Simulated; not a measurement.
# In8Ni2Pt2, r2SCAN: a self-consistent calculation at fixed positions

Program: an electronic-structure code (development build), plane waves with its own PAW datasets. The cell is a known structure type with other elements put in, at an estimated volume. It was generated, and needn't be a real material.

## Input

Lengths are in Å, energies in eV and positions fractional. Keys for the starting density, mixing and convergence are left out.

```yaml
crystal:
  lattice:
    - [4.312553, 0.0, 0.0]
    - [2.156276, -8.128132, 0.0]
    - [0.0, 0.0, -6.948001]
  atoms:
    - { symbol: In, position: [0.5, 0.0, 0.0] }
    - { symbol: In, position: [0.5, 0.0, 0.5] }
    - { symbol: Ni, position: [0.77329, 0.45342, 0.75] }
    - { symbol: Ni, position: [0.22671, 0.54658, 0.25] }
    - { symbol: In, position: [0.31135, 0.3773, 0.9506] }
    - { symbol: In, position: [0.68865, 0.6227, 0.4506] }
    - { symbol: In, position: [0.68865, 0.6227, 0.0494] }
    - { symbol: In, position: [0.31135, 0.3773, 0.5494] }
    - { symbol: Pt, position: [0.11786, 0.76428, 0.75] }
    - { symbol: Pt, position: [0.88214, 0.23572, 0.25] }
    - { symbol: In, position: [0.92409, 0.15182, 0.75] }
    - { symbol: In, position: [0.07591, 0.84818, 0.25] }
kpoints:
  mp_grid: { grid: [4, 3, 3], shift: [0.0, 0.0, 0.0] }
magnetization:
  spin_polarized: false
scf:
  occupations: { method: fermi_dirac }
  lower_state_search: "off"
hamiltonian:
  pseudopotentials: { kind: paw }
  xc: r2scan
basis:
  ecutwfc: 500
```

## Result

- Free energy: -81657.1528 eV per cell, -6804.7627 eV per atom (its zero depends on the PAW datasets)
- Energy extrapolated to zero smearing: -81657.0814 eV per cell
- Valence electrons: 176
- k-points at the start of the run: 14
- Spin: not polarised

Electrons near each atom are the smooth valence density's integral over a sphere (radii in Å: In 1.40, Ni 1.38, Pt 1.40). The spheres may overlap, only waves up to 11 Å⁻¹ are summed, and the values aren't ionic charges.

| Atom | Electrons |
|---|---|
| In 1 | 11.41 |
| In 2 | 11.41 |
| Ni 3 | 17.90 |
| Ni 4 | 17.90 |
| In 5 | 11.61 |
| In 6 | 11.61 |
| In 7 | 11.61 |
| In 8 | 11.61 |
| Pt 9 | 16.71 |
| Pt 10 | 16.71 |
| In 11 | 11.51 |
| In 12 | 11.51 |

Long-wave Fourier components of the smooth valence density, as its integral over the cell times exp(-iG·r), in electrons:

| h k l | d, Å | Re | Im |
|---|---|---|---|
| 0 1 0 | 8.128 | -26.7 | 0.00 |
| 0 1 1 | 5.281 | 5.38 | 0.00 |
| 0 1 -1 | 5.281 | -5.38 | 0.00 |
| 1 0 0 | 4.168 | 8.45 | 0.00 |
| 1 1 0 | 4.168 | 8.45 | 0.00 |
| 0 2 0 | 4.064 | 12.5 | 0.00 |
| 1 0 1 | 3.574 | -10.4 | 0.00 |
| 1 0 -1 | 3.574 | 10.4 | 0.00 |
| 1 1 1 | 3.574 | 10.4 | 0.00 |
| 1 1 -1 | 3.574 | -10.4 | 0.00 |
| 0 2 1 | 3.508 | -15.0 | 0.00 |
| 0 2 -1 | 3.508 | 15.0 | 0.00 |
| 0 0 2 | 3.474 | -26.3 | 0.00 |
| 1 -1 0 | 3.374 | -10.8 | 0.00 |

This state isn't known to be the ground state.
